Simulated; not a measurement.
# W2Ni2S8, r2SCAN: a self-consistent calculation at fixed positions

Program: an electronic-structure code (development build), plane waves with its own PAW datasets. The cell is a known structure type with other elements put in, at an estimated volume. It was generated, and needn't be a real material.

## Input

Lengths are in Å, energies in eV and positions fractional. Keys for the starting density, mixing and convergence are left out.

```yaml
crystal:
  lattice:
    - [5.91412168, 0.0, 0.0]
    - [0.0, 7.12184763, 0.0]
    - [-0.01836469, 0.0, 6.18801379]
  atoms:
    - { symbol: W, position: [0.0, 0.1808, 0.25] }
    - { symbol: W, position: [0.0, 0.8192, 0.75] }
    - { symbol: Ni, position: [0.5, 0.3215, 0.75] }
    - { symbol: Ni, position: [0.5, 0.6785, 0.25] }
    - { symbol: S, position: [0.2158, 0.1068, 0.5833] }
    - { symbol: S, position: [0.7842, 0.1068, 0.9167] }
    - { symbol: S, position: [0.7842, 0.8932, 0.4167] }
    - { symbol: S, position: [0.2158, 0.8932, 0.0833] }
    - { symbol: S, position: [0.2623, 0.385, 0.0912] }
    - { symbol: S, position: [0.7377, 0.385, 0.4088] }
    - { symbol: S, position: [0.7377, 0.615, 0.9088] }
    - { symbol: S, position: [0.2623, 0.615, 0.5912] }
kpoints:
  mp_grid: { grid: [3, 3, 3], shift: [0.0, 0.0, 0.5] }
magnetization:
  spin_polarized: false
scf:
  occupations: { method: fermi_dirac, width: 0.1236 }
  lower_state_search: "off"
hamiltonian:
  pseudopotentials: { kind: paw }
  xc: r2scan
basis:
  ecutwfc: 500
```

## Result

- Free energy: -39733.1370 eV per cell, -3311.0947 eV per atom (its zero depends on the PAW datasets)
- Energy extrapolated to zero smearing: -39732.8925 eV per cell
- Valence electrons: 112
- k-points at the start of the run: 10
- Spin: not polarised

Electrons near each atom are the smooth valence density's integral over a sphere (radii in Å: W 1.40, Ni 1.38, S 1.32). The spheres may overlap, only waves up to 11 Å⁻¹ are summed, and the values aren't ionic charges.

| Atom | Electrons |
|---|---|
| W 1 | 12.24 |
| W 2 | 12.24 |
| Ni 3 | 17.11 |
| Ni 4 | 17.11 |
| S 5 | 5.26 |
| S 6 | 5.26 |
| S 7 | 5.26 |
| S 8 | 5.26 |
| S 9 | 5.22 |
| S 10 | 5.22 |
| S 11 | 5.22 |
| S 12 | 5.22 |

Long-wave Fourier components of the smooth valence density, as its integral over the cell times exp(-iG·r), in electrons:

| h k l | d, Å | Re | Im |
|---|---|---|---|
| 0 1 0 | 7.122 | -3.73 | 0.00 |
| 1 0 0 | 5.914 | -7.38 | 0.00 |
| 0 1 1 | 4.671 | 8.87 | 0.00 |
| 0 1 -1 | 4.671 | -8.87 | 0.00 |
| 1 1 0 | 4.550 | 25.7 | 0.00 |
| 1 -1 0 | 4.550 | 25.7 | 0.00 |
| 1 1 -1 | 3.670 | 40.4 | 0.00 |
| 1 -1 -1 | 3.670 | -40.4 | 0.00 |
| 1 1 1 | 3.662 | -41.2 | 0.00 |
| 1 -1 1 | 3.662 | 41.2 | 0.00 |
| 0 2 0 | 3.561 | -24.6 | 0.00 |
| 0 0 2 | 3.094 | -32.4 | 0.00 |
| 0 2 1 | 3.086 | -21.7 | 0.00 |
| 0 2 -1 | 3.086 | 21.7 | 0.00 |

This state isn't known to be the ground state.
